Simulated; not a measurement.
# ScS, r2SCAN: a self-consistent calculation at fixed positions

Program: an electronic-structure code (development build), plane waves with its own PAW datasets. The cell is strained, with displaced atoms. It was generated, and needn't be a real material.

## Input

Lengths are in Å, energies in eV and positions fractional. Keys for the starting density, mixing and convergence are left out.

```yaml
crystal:
  lattice:
    - [0.073977, 2.604041, 2.568827]
    - [2.700984, 0.059404, 2.583401]
    - [2.694932, 2.612563, 0.065455]
  atoms:
    - { symbol: Sc, position: [0.560095, 0.444996, 0.560373] }
    - { symbol: S, position: [0.005769, 0.989119, 0.035633] }
kpoints:
  mp_grid: { grid: [6, 6, 6], shift: [0.0, 0.0, 0.0] }
magnetization:
  spin_polarized: false
scf:
  occupations: { method: fermi_dirac }
  lower_state_search: "off"
hamiltonian:
  pseudopotentials: { kind: paw }
  xc: r2scan
basis:
  ecutwfc: 500
```

## Result

- Free energy: -3050.4546 eV per cell, -1525.2273 eV per atom (its zero depends on the PAW datasets)
- Energy extrapolated to zero smearing: -3050.4390 eV per cell
- Valence electrons: 17
- k-points at the start of the run: 112
- Spin: not polarised

Electrons near each atom are the smooth valence density's integral over a sphere (radii in Å: Sc 1.40, S 1.32). The spheres may overlap, only waves up to 11 Å⁻¹ are summed, and the values aren't ionic charges.

| Atom | Electrons |
|---|---|
| Sc 1 | 9.73 |
| S 2 | 5.63 |

Long-wave Fourier components of the smooth valence density, as the integral over the cell of the density times exp(-iG·r), in electrons:

| h k l | d, Å | Re | Im |
|---|---|---|---|
| 1 1 1 | 3.070 | -3.17 | 2.08 |
| 0 1 0 | 2.978 | -3.27 | -1.98 |
| 0 0 1 | 2.968 | -3.25 | 1.76 |
| 1 0 0 | 2.958 | -3.20 | 2.25 |
| 0 1 1 | 2.659 | 7.79 | -0.52 |
| 1 0 1 | 2.578 | 5.86 | -4.28 |
| 1 1 0 | 2.542 | 7.28 | -0.11 |
| 1 1 2 | 1.875 | 3.13 | -2.84 |
| 1 2 1 | 1.866 | 4.22 | -0.31 |
| 1 -1 0 | 1.828 | 3.15 | -2.39 |
| 2 1 1 | 1.828 | 2.95 | -2.60 |
| 1 0 -1 | 1.810 | 3.95 | 0.09 |
| 0 1 -1 | 1.793 | 2.95 | 2.37 |
| 1 2 2 | 1.621 | -2.50 | 1.24 |

This state isn't known to be the ground state.
